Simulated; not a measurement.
# NaB2F8, BLYP: a self-consistent calculation at fixed positions

Program: an electronic-structure code (development build), plane waves with its own PAW datasets. The cell is a crystal's, with a point defect. It was generated, and needn't be a real material.

## Input

Lengths are in Å, energies in eV and positions fractional. Keys for the starting density, mixing and convergence are left out.

```yaml
crystal:
  lattice:
    - [3.480202, 3.230751, 0.039877]
    - [3.352261, -3.091063, 0.017246]
    - [-0.056746, -0.024545, -7.162761]
  atoms:
    - { symbol: Na, position: [0.336847, 0.669471, 0.266976] }
    - { symbol: B, position: [0.188065, 0.811644, 0.738245] }
    - { symbol: B, position: [0.855045, 0.149908, 0.239148] }
    - { symbol: F, position: [0.266122, 0.687438, 0.927135] }
    - { symbol: F, position: [0.707799, 0.325735, 0.399907] }
    - { symbol: F, position: [0.717124, 0.308829, 0.079246] }
    - { symbol: F, position: [0.307376, 0.703566, 0.594864] }
    - { symbol: F, position: [0.213098, 0.125048, 0.737388] }
    - { symbol: F, position: [0.818723, 0.844224, 0.247055] }
    - { symbol: F, position: [0.139161, 0.170401, 0.247179] }
    - { symbol: F, position: [0.885101, 0.823839, 0.758098] }
kpoints:
  mp_grid: { grid: [4, 4, 3], shift: [0.0, 0.5, 0.0] }
magnetization:
  spin_polarized: false
scf:
  occupations: { method: fermi_dirac }
  lower_state_search: "off"
hamiltonian:
  pseudopotentials: { kind: paw }
  xc: blyp
basis:
  ecutwfc: 420
```

## Result

- Free energy: -8294.3419 eV per cell, -754.0311 eV per atom (its zero depends on the PAW datasets)
- Energy extrapolated to zero smearing: -8294.2006 eV per cell
- Valence electrons: 71
- k-points at the start of the run: 24
- Spin: not polarised

Electrons near each atom are the smooth valence density's integral over a sphere (radii in Å: Na 1.40, B 1.15, F 0.96). The spheres may overlap, only waves up to 11 Å⁻¹ are summed, and the values aren't ionic charges.

| Atom | Electrons |
|---|---|
| Na 1 | 8.22 |
| B 2 | 6.09 |
| B 3 | 5.33 |
| F 4 | 6.70 |
| F 5 | 6.69 |
| F 6 | 6.71 |
| F 7 | 6.91 |
| F 8 | 6.70 |
| F 9 | 6.80 |
| F 10 | 6.86 |
| F 11 | 6.69 |

Long-wave Fourier components of the smooth valence density, as its integral over the cell times exp(-iG·r), in electrons:

| h k l | d, Å | Re | Im |
|---|---|---|---|
| 0 0 1 | 7.162 | 0.13 | -8.61 |
| 1 0 0 | 4.734 | 4.93 | -7.68 |
| 0 1 0 | 4.546 | 2.41 | 7.97 |
| 1 0 -1 | 3.979 | -9.26 | -1.62 |
| 1 0 1 | 3.920 | 13.3 | 4.19 |
| 0 1 -1 | 3.849 | 9.18 | -5.12 |
| 0 1 1 | 3.828 | -9.17 | 3.85 |
| 0 0 2 | 3.581 | -22.2 | 0.20 |
| 1 1 0 | 3.414 | 22.5 | -0.99 |
| 1 -1 0 | 3.159 | -1.72 | 2.32 |
| 1 1 -1 | 3.101 | 2.89 | 8.95 |
| 1 1 1 | 3.063 | -3.03 | -3.82 |
| 1 -1 -1 | 2.897 | -8.52 | -2.02 |
| 1 -1 1 | 2.883 | 6.58 | 1.25 |

This state isn't known to be the ground state.
